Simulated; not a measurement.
# F6PtRb2, a composed functional: a self-consistent calculation at fixed positions

Program: an electronic-structure code (development build), plane waves with its own PAW datasets. The cell is a slab in vacuum. It was generated, and needn't be a real material.

## Input

Lengths are in Å, energies in eV and positions fractional. Keys for the starting density, mixing and convergence are left out.

```yaml
crystal:
  lattice:
    - [6.07883, 0.0, 0.0]
    - [-2.994838, 5.281532, 0.0]
    - [0.0, 0.0, 20.69356282]
  atoms:
    - { symbol: F, position: [0.150447, 0.860823, 0.41489806] }
    - { symbol: F, position: [0.1319, 0.297241, 0.41636033] }
    - { symbol: F, position: [0.692345, 0.840441, 0.41075575] }
    - { symbol: F, position: [0.829272, 0.13046, 0.53007171] }
    - { symbol: F, position: [0.288737, 0.138441, 0.53812014] }
    - { symbol: F, position: [0.840223, 0.689534, 0.53691011] }
    - { symbol: Pt, position: [0.989998, 0.993624, 0.58924425] }
    - { symbol: Rb, position: [0.325799, 0.653109, 0.53962405] }
    - { symbol: Rb, position: [0.664462, 0.348235, 0.42205592] }
kpoints:
  mp_grid: { grid: [4, 4, 1], shift: [0.0, 0.0, 0.0] }
magnetization:
  spin_polarized: false
scf:
  occupations: { method: fermi_dirac }
  lower_state_search: "off"
hamiltonian:
  pseudopotentials: { kind: paw }
  xc: { exchange: rpbe, correlation: lda }
efield:
  axis: 3
  dipole_correction: true
basis:
  ecutwfc: 420
```

## Result

- Free energy: -24173.7277 eV per cell, -2685.9697 eV per atom (its zero depends on the PAW datasets)
- Energy extrapolated to zero smearing: -24173.4215 eV per cell
- Valence electrons: 78
- k-points at the start of the run: 10
- Spin: not polarised

Electrons near each atom are the smooth valence density's integral over a sphere (radii in Å: F 0.96, Pt 1.40, Rb 1.40). The spheres may overlap, only waves up to 11 Å⁻¹ are summed, and the values aren't ionic charges.

| Atom | Electrons |
|---|---|
| F 1 | 6.45 |
| F 2 | 6.46 |
| F 3 | 6.45 |
| F 4 | 6.66 |
| F 5 | 6.69 |
| F 6 | 6.68 |
| Pt 7 | 17.02 |
| Rb 8 | 7.45 |
| Rb 9 | 7.44 |

Long-wave Fourier components of the smooth valence density, as its integral over the cell times exp(-iG·r), in electrons:

| h k l | d, Å | Re | Im |
|---|---|---|---|
| 0 0 1 | 20.694 | -69.7 | 1.06 |
| 0 0 2 | 10.347 | 47.7 | -2.74 |
| 0 0 3 | 6.898 | -19.4 | 5.57 |
| 1 0 0 | 5.288 | 19.5 | 1.67 |
| 0 1 0 | 5.282 | 19.3 | 1.18 |
| 1 -1 0 | 5.249 | 20.3 | 0.27 |
| 0 0 4 | 5.173 | -6.64 | -9.72 |
| 1 0 1 | 5.123 | -15.9 | 5.28 |
| 1 0 -1 | 5.123 | -17.5 | -8.16 |
| 0 1 1 | 5.117 | -17.5 | 5.99 |
| 0 1 -1 | 5.117 | -15.5 | -7.77 |
| 1 -1 1 | 5.088 | -17.9 | 6.51 |
| 1 -1 -1 | 5.088 | -16.7 | -6.98 |
| 1 0 2 | 4.709 | 8.01 | -10.1 |

This state isn't known to be the ground state.
